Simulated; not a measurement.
# PtSe4, PBEsol: a self-consistent calculation at fixed positions

Program: an electronic-structure code (development build), plane waves with its own PAW datasets. The cell is a crystal's, with a point defect. It was generated, and needn't be a real material.

## Input

Lengths are in Å, energies in eV and positions fractional. Keys for the starting density, mixing and convergence are left out.

```yaml
crystal:
  lattice:
    - [3.901457, -0.021038, -5.243094]
    - [-1.93097, 3.236359, 0.02794]
    - [3.835764, 0.028741, 5.194765]
  atoms:
    - { symbol: Pt, position: [0.001732, 0.025232, 0.01088] }
    - { symbol: Se, position: [0.051924, 0.669299, 0.314767] }
    - { symbol: Se, position: [0.524581, 0.644494, 0.77632] }
    - { symbol: Se, position: [0.454679, 0.326236, 0.198534] }
    - { symbol: Se, position: [0.95299, 0.345295, 0.712168] }
kpoints:
  mp_grid: { grid: [3, 6, 3], shift: [0.0, 0.0, 0.0] }
magnetization:
  spin_polarized: false
scf:
  occupations: { method: fermi_dirac }
  lower_state_search: "off"
hamiltonian:
  pseudopotentials: { kind: paw }
  xc: pbesol
basis:
  ecutwfc: 420
```

## Result

- Free energy: -34079.3139 eV per cell, -6815.8628 eV per atom (its zero depends on the PAW datasets)
- Energy extrapolated to zero smearing: -34079.2312 eV per cell
- Valence electrons: 82
- k-points at the start of the run: 28
- Spin: not polarised

Electrons near each atom are the smooth valence density's integral over a sphere (radii in Å: Pt 1.40, Se 1.40). The spheres may overlap, only waves up to 11 Å⁻¹ are summed, and the values aren't ionic charges.

| Atom | Electrons |
|---|---|
| Pt 1 | 16.95 |
| Se 2 | 14.78 |
| Se 3 | 14.52 |
| Se 4 | 14.58 |
| Se 5 | 14.77 |

Long-wave Fourier components of the smooth valence density, as its integral over the cell times exp(-iG·r), in electrons:

| h k l | d, Å | Re | Im |
|---|---|---|---|
| 1 0 0 | 5.622 | 14.7 | -2.36 |
| 0 0 1 | 5.593 | 13.2 | 0.23 |
| 1 0 -1 | 5.218 | 13.9 | 0.85 |
| 1 -1 0 | 3.560 | 10.9 | 0.82 |
| 0 1 -1 | 3.527 | 13.2 | -1.50 |
| 1 0 1 | 3.324 | -11.8 | -1.06 |
| 1 -1 1 | 3.318 | -8.50 | 0.79 |
| 0 1 0 | 3.238 | -12.6 | -2.39 |
| 2 0 -1 | 3.090 | 13.2 | 0.63 |
| 1 0 -2 | 3.075 | 11.4 | -3.75 |
| 2 -1 0 | 2.820 | -26.5 | 0.42 |
| 2 0 0 | 2.811 | 45.3 | 1.68 |
| 0 0 2 | 2.796 | -24.1 | -1.44 |
| 0 1 -2 | 2.780 | 46.7 | 0.95 |

This state isn't known to be the ground state.
